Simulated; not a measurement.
# Pt2O4Bi4La2Au2, PBE: a self-consistent calculation at fixed positions

Program: an electronic-structure code (development build), plane waves with its own PAW datasets. The cell is a stack of two films. It was generated, and needn't be a real material.

## Input

Lengths are in Å, energies in eV and positions fractional. Keys for the starting density, mixing and convergence are left out.

```yaml
crystal:
  lattice:
    - [4.518823, -0.006118, -0.06001]
    - [-0.006153, 4.469501, -0.051222]
    - [-0.187168, -0.158869, 14.098067]
  atoms:
    - { symbol: Pt, position: [0.905095, 0.772205, 0.050997] }
    - { symbol: Pt, position: [0.405978, 0.269174, 0.159248] }
    - { symbol: O, position: [0.197746, 0.081761, 0.054953] }
    - { symbol: O, position: [0.627304, 0.466109, 0.054896] }
    - { symbol: O, position: [0.706689, 0.953718, 0.159217] }
    - { symbol: O, position: [0.124136, 0.569017, 0.161491] }
    - { symbol: Bi, position: [0.855049, 0.256151, 0.9021] }
    - { symbol: Bi, position: [0.345301, 0.741138, 0.448043] }
    - { symbol: La, position: [0.338607, 0.756335, 0.864177] }
    - { symbol: La, position: [0.823598, 0.250893, 0.484309] }
    - { symbol: Bi, position: [0.356956, 0.255041, 0.677156] }
    - { symbol: Bi, position: [0.837336, 0.752708, 0.674211] }
    - { symbol: Au, position: [0.343586, 0.260618, 0.31206] }
    - { symbol: Au, position: [0.858547, 0.748953, 0.312244] }
kpoints:
  mp_grid: { grid: [4, 4, 2], shift: [0.0, 0.5, 0.5] }
magnetization:
  spin_polarized: false
scf:
  occupations: { method: fermi_dirac }
  lower_state_search: "off"
hamiltonian:
  pseudopotentials: { kind: paw }
  xc: pbe
basis:
  ecutwfc: 420
```

## Result

- Free energy: -115692.7457 eV per cell, -8263.7676 eV per atom (its zero depends on the PAW datasets)
- Energy extrapolated to zero smearing: -115692.5943 eV per cell
- Valence electrons: 180
- k-points at the start of the run: 16
- Spin: not polarised

Electrons near each atom are the smooth valence density's integral over a sphere (radii in Å: Pt 1.40, O 0.95, Bi 1.40, La 1.40, Au 1.40). The spheres may overlap, only waves up to 11 Å⁻¹ are summed, and the values aren't ionic charges.

| Atom | Electrons |
|---|---|
| Pt 1 | 17.58 |
| Pt 2 | 17.95 |
| O 3 | 5.72 |
| O 4 | 5.70 |
| O 5 | 5.65 |
| O 6 | 5.66 |
| Bi 7 | 12.90 |
| Bi 8 | 12.99 |
| La 9 | 8.25 |
| La 10 | 8.28 |
| Bi 11 | 12.91 |
| Bi 12 | 12.91 |
| Au 13 | 18.21 |
| Au 14 | 17.70 |

Long-wave Fourier components of the smooth valence density, as its integral over the cell times exp(-iG·r), in electrons:

| h k l | d, Å | Re | Im |
|---|---|---|---|
| 0 0 1 | 14.092 | 11.0 | -32.2 |
| 0 0 2 | 7.046 | -7.72 | -7.87 |
| 0 0 3 | 4.697 | 17.7 | -12.6 |
| 1 0 0 | 4.518 | 0.35 | 0.08 |
| 0 1 0 | 4.469 | -2.08 | 0.05 |
| 1 0 -1 | 4.336 | 17.7 | 3.04 |
| 0 1 -1 | 4.288 | 2.56 | -6.12 |
| 1 0 1 | 4.269 | 2.24 | 14.1 |
| 0 1 1 | 4.232 | 0.47 | -2.63 |
| 1 0 -2 | 3.850 | 10.2 | 5.76 |
| 0 1 -2 | 3.813 | 5.86 | 10.6 |
| 1 0 2 | 3.758 | 11.7 | 13.3 |
| 0 1 2 | 3.735 | -2.09 | 9.07 |
| 0 0 4 | 3.523 | -18.7 | 2.01 |

This state isn't known to be the ground state.
